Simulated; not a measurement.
# Ni2Si2U, PBE: a self-consistent calculation at fixed positions

Program: an electronic-structure code (development build), plane waves with its own PAW datasets. The cell matches entry 1537975 of the Crystallography Open Database, at 1.020 times its volume per atom.

## Input

Lengths are in Å, energies in eV and positions fractional. Keys for the starting density, mixing and convergence are left out.

```yaml
crystal:
  lattice:
    - [-1.99820875, 1.99820875, 4.7932949]
    - [1.99820875, -1.99820875, 4.7932949]
    - [1.99820875, 1.99820875, -4.7932949]
  atoms:
    - { symbol: Ni, position: [0.75, 0.25, 0.5] }
    - { symbol: Ni, position: [0.25, 0.75, 0.5] }
    - { symbol: Si, position: [0.372, 0.372, 0.0] }
    - { symbol: Si, position: [0.628, 0.628, 0.0] }
    - { symbol: U, position: [0.0, 0.0, 0.0] }
kpoints:
  mp_grid: { grid: [5, 5, 6], shift: [0.0, 0.0, 0.5] }
magnetization:
  spin_polarized: true
scf:
  occupations: { method: cold, width: 0.1168 }
hamiltonian:
  pseudopotentials: { kind: paw }
  xc: pbe
basis:
  ecutwfc: 420
```

## Result

- Free energy: -27044.5249 eV per cell, -5408.9050 eV per atom (its zero depends on the PAW datasets)
- Energy extrapolated to zero smearing: -27044.5249 eV per cell
- Valence electrons: 58
- k-points at the start of the run: 45
- Spin: collinear
- Total spin moment of the cell: about 1.7 μB

Electrons near each atom are the smooth valence density's integral over a sphere (radii in Å: Ni 1.38, Si 1.40, U 1.40). The spheres may overlap, only waves up to 11 Å⁻¹ are summed, and the values aren't ionic charges. The spin moments are the program's own, from other spheres that don't overlap.

| Atom | Electrons | Spin moment, μB |
|---|---|---|
| Ni 1 | 18.00 | -0.06 |
| Ni 2 | 18.00 | -0.06 |
| Si 3 | 3.77 | -0.02 |
| Si 4 | 3.77 | -0.02 |
| U 5 | 10.85 | 1.68 |

Long-wave Fourier components of the smooth valence density, as the integral over the cell of the density times exp(-iG·r), in electrons:

| h k l | d, Å | Re | Im |
|---|---|---|---|
| 1 1 -1 | 4.793 | -22.7 | 0.00 |
| 0 1 -1 | 3.689 | 4.85 | 0.00 |
| 0 1 0 | 3.689 | 4.85 | 0.00 |
| 1 0 0 | 3.689 | 4.85 | 0.00 |
| 1 0 -1 | 3.689 | 4.85 | 0.00 |
| 1 -1 0 | 2.826 | -19.9 | 0.00 |
| 0 0 1 | 2.826 | -19.9 | 0.00 |
| 1 2 -2 | 2.496 | 4.56 | 0.00 |
| 1 2 -1 | 2.496 | 4.56 | 0.00 |
| 2 1 -2 | 2.496 | 4.56 | 0.00 |
| 2 1 -1 | 2.496 | 4.56 | 0.00 |
| 0 2 -1 | 2.434 | 27.7 | 0.00 |
| 1 1 -2 | 2.434 | 27.7 | 0.00 |
| 1 1 0 | 2.434 | 27.7 | 0.00 |

This state isn't known to be the ground state. An open f shell has many self-consistent states, and a run often ends in a higher one.
